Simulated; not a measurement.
# Cu2Sc2O4, r2SCAN +U: a self-consistent calculation at fixed positions

Program: an electronic-structure code (development build), plane waves with its own PAW datasets. The cell matches entry 4000168 of the Crystallography Open Database, at 0.972 times its volume per atom.

## Input

Lengths are in Å, energies in eV and positions fractional. Keys for the starting density, mixing and convergence are left out.

```yaml
crystal:
  lattice:
    - [3.21706957, 0.0, 0.0]
    - [-1.60853479, 2.78606626, 0.0]
    - [0.0, 0.0, 11.32988655]
  atoms:
    - { symbol: Cu, position: [0.3333, 0.6667, 0.25] }
    - { symbol: Cu, position: [0.6666, 0.3333, 0.75] }
    - { symbol: Sc, position: [0.0, 0.0, 0.0] }
    - { symbol: Sc, position: [0.0, 0.0, 0.5] }
    - { symbol: O, position: [0.3333, 0.6667, 0.09] }
    - { symbol: O, position: [0.6666, 0.3333, 0.59] }
    - { symbol: O, position: [0.3333, 0.6667, 0.41] }
    - { symbol: O, position: [0.6667, 0.3334, 0.91] }
kpoints:
  mp_grid: { grid: [6, 6, 2], shift: [0.0, 0.0, 0.5] }
magnetization:
  spin_polarized: false
scf:
  occupations: { method: gaussian, width: 0.0151 }
hamiltonian:
  pseudopotentials: { kind: paw }
  xc: r2scan
  hubbard:
    projectors: all-electron-ortho-atomic
    sites: [{ species: Cu, l: d, u_eff: 2.93 }]
basis:
  ecutwfc: 500
```

## Result

- Free energy: -19827.5283 eV per cell, -2478.4410 eV per atom (its zero depends on the PAW datasets)
- Energy extrapolated to zero smearing: -19827.5283 eV per cell
- Valence electrons: 84
- k-points at the start of the run: 36
- Spin: not polarised

Electrons near each atom are the smooth valence density's integral over a sphere (radii in Å: Cu 1.40, Sc 1.40, O 0.95). The spheres may overlap, only waves up to 11 Å⁻¹ are summed, and the values aren't ionic charges.

| Atom | Electrons |
|---|---|
| Cu 1 | 19.11 |
| Cu 2 | 19.11 |
| Sc 3 | 9.94 |
| Sc 4 | 9.93 |
| O 5 | 5.82 |
| O 6 | 5.82 |
| O 7 | 5.82 |
| O 8 | 5.82 |

Eigenvalues of the Hubbard occupation matrices (for one spin):

- Cu 1 3d: 0.87 0.99 0.99 1.00 1.00
- Cu 2 3d: 0.87 0.99 0.99 1.00 1.00

Long-wave Fourier components of the smooth valence density, as its integral over the cell times exp(-iG·r), in electrons:

| h k l | d, Å | Re | Im |
|---|---|---|---|
| 0 0 2 | 5.665 | -7.31 | 0.00 |
| 0 0 4 | 2.833 | 29.4 | 0.00 |
| 0 1 0 | 2.786 | -11.0 | 0.00 |
| 1 -1 0 | 2.786 | -11.0 | -0.01 |
| 1 0 0 | 2.786 | -11.0 | -0.01 |
| 0 1 1 | 2.705 | 31.8 | 0.00 |
| 0 1 -1 | 2.705 | -31.8 | 0.00 |
| 1 -1 1 | 2.705 | 31.8 | 0.01 |
| 1 -1 -1 | 2.705 | -31.8 | -0.01 |
| 1 0 1 | 2.705 | -31.8 | -0.01 |
| 1 0 -1 | 2.705 | 31.8 | 0.01 |
| 0 1 2 | 2.500 | 20.5 | 0.00 |
| 0 1 -2 | 2.500 | 20.5 | 0.00 |
| 1 -1 2 | 2.500 | 20.5 | 0.00 |

This state isn't known to be the ground state.
